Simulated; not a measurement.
# Si6Ni6GdY, a composed functional: a self-consistent calculation at fixed positions

Program: an electronic-structure code (development build), plane waves with its own PAW datasets. The cell is a crystal's, with a point defect. It was generated, and needn't be a real material.

## Input

Lengths are in Å, energies in eV and positions fractional. Keys for the starting density, mixing and convergence are left out.

```yaml
crystal:
  lattice:
    - [-0.003147, 3.935394, -0.023838]
    - [4.015074, -0.003147, -0.038597]
    - [2.125273, 2.039812, -11.846563]
  atoms:
    - { symbol: Si, position: [0.012267, 0.999582, 0.00028] }
    - { symbol: Ni, position: [0.542298, 0.059681, 0.885236] }
    - { symbol: Ni, position: [0.054681, 0.555037, 0.887841] }
    - { symbol: Ni, position: [0.442102, 0.96114, 0.107061] }
    - { symbol: Ni, position: [0.94165, 0.43468, 0.116776] }
    - { symbol: Si, position: [0.749816, 0.237991, 0.496175] }
    - { symbol: Si, position: [0.265023, 0.753133, 0.500075] }
    - { symbol: Si, position: [0.083468, 0.106667, 0.785646] }
    - { symbol: Si, position: [0.917496, 0.890745, 0.213642] }
    - { symbol: Ni, position: [0.187547, 0.203387, 0.599296] }
    - { symbol: Ni, position: [0.775885, 0.795174, 0.398955] }
    - { symbol: Gd, position: [0.343918, 0.339208, 0.310857] }
    - { symbol: "Y", position: [0.649078, 0.651849, 0.694806] }
    - { symbol: Si, position: [0.503233, 0.497852, 0.998241] }
kpoints:
  mp_grid: { grid: [5, 5, 2], shift: [0.5, 0.5, 0.5] }
magnetization:
  spin_polarized: false
scf:
  occupations: { method: cold, width: 0.116 }
hamiltonian:
  pseudopotentials: { kind: paw }
  xc: { exchange: r2scan, correlation: pbesol }
basis:
  ecutwfc: 500
```

## Result

- Free energy: -52170.8060 eV per cell, -3726.4861 eV per atom (its zero depends on the PAW datasets)
- Energy extrapolated to zero smearing: -52170.8164 eV per cell
- Valence electrons: 161
- k-points at the start of the run: 25
- Spin: not polarised

Electrons near each atom are the smooth valence density's integral over a sphere (radii in Å: Si 1.40, Ni 1.38, Gd 1.40, Y 1.40). The spheres may overlap, only waves up to 11 Å⁻¹ are summed, and the values aren't ionic charges.

| Atom | Electrons |
|---|---|
| Si 1 | 4.00 |
| Ni 2 | 18.26 |
| Ni 3 | 18.21 |
| Ni 4 | 18.27 |
| Ni 5 | 18.17 |
| Si 6 | 3.78 |
| Si 7 | 3.84 |
| Si 8 | 4.01 |
| Si 9 | 4.02 |
| Ni 10 | 18.32 |
| Ni 11 | 18.39 |
| Gd 12 | 15.97 |
| Y 13 | 8.92 |
| Si 14 | 3.80 |

Long-wave Fourier components of the smooth valence density, as its integral over the cell times exp(-iG·r), in electrons:

| h k l | d, Å | Re | Im |
|---|---|---|---|
| 0 0 1 | 11.813 | 16.7 | -6.19 |
| 0 0 2 | 5.907 | 8.87 | 5.44 |
| 0 1 1 | 3.971 | 1.08 | 3.17 |
| 0 1 0 | 3.945 | 1.79 | -8.07 |
| 0 0 3 | 3.938 | -7.28 | 1.47 |
| 1 0 1 | 3.889 | 2.55 | 3.85 |
| 1 0 0 | 3.874 | -0.06 | -5.36 |
| 0 1 2 | 3.606 | -8.40 | 0.58 |
| 0 1 -1 | 3.548 | -4.87 | -2.48 |
| 1 0 2 | 3.538 | -8.71 | -3.77 |
| 1 0 -1 | 3.503 | -7.81 | -3.32 |
| 0 1 3 | 3.090 | 23.2 | -4.95 |
| 1 0 3 | 3.042 | 22.3 | -0.83 |
| 0 1 -2 | 3.030 | 25.9 | 5.79 |

This state isn't known to be the ground state.
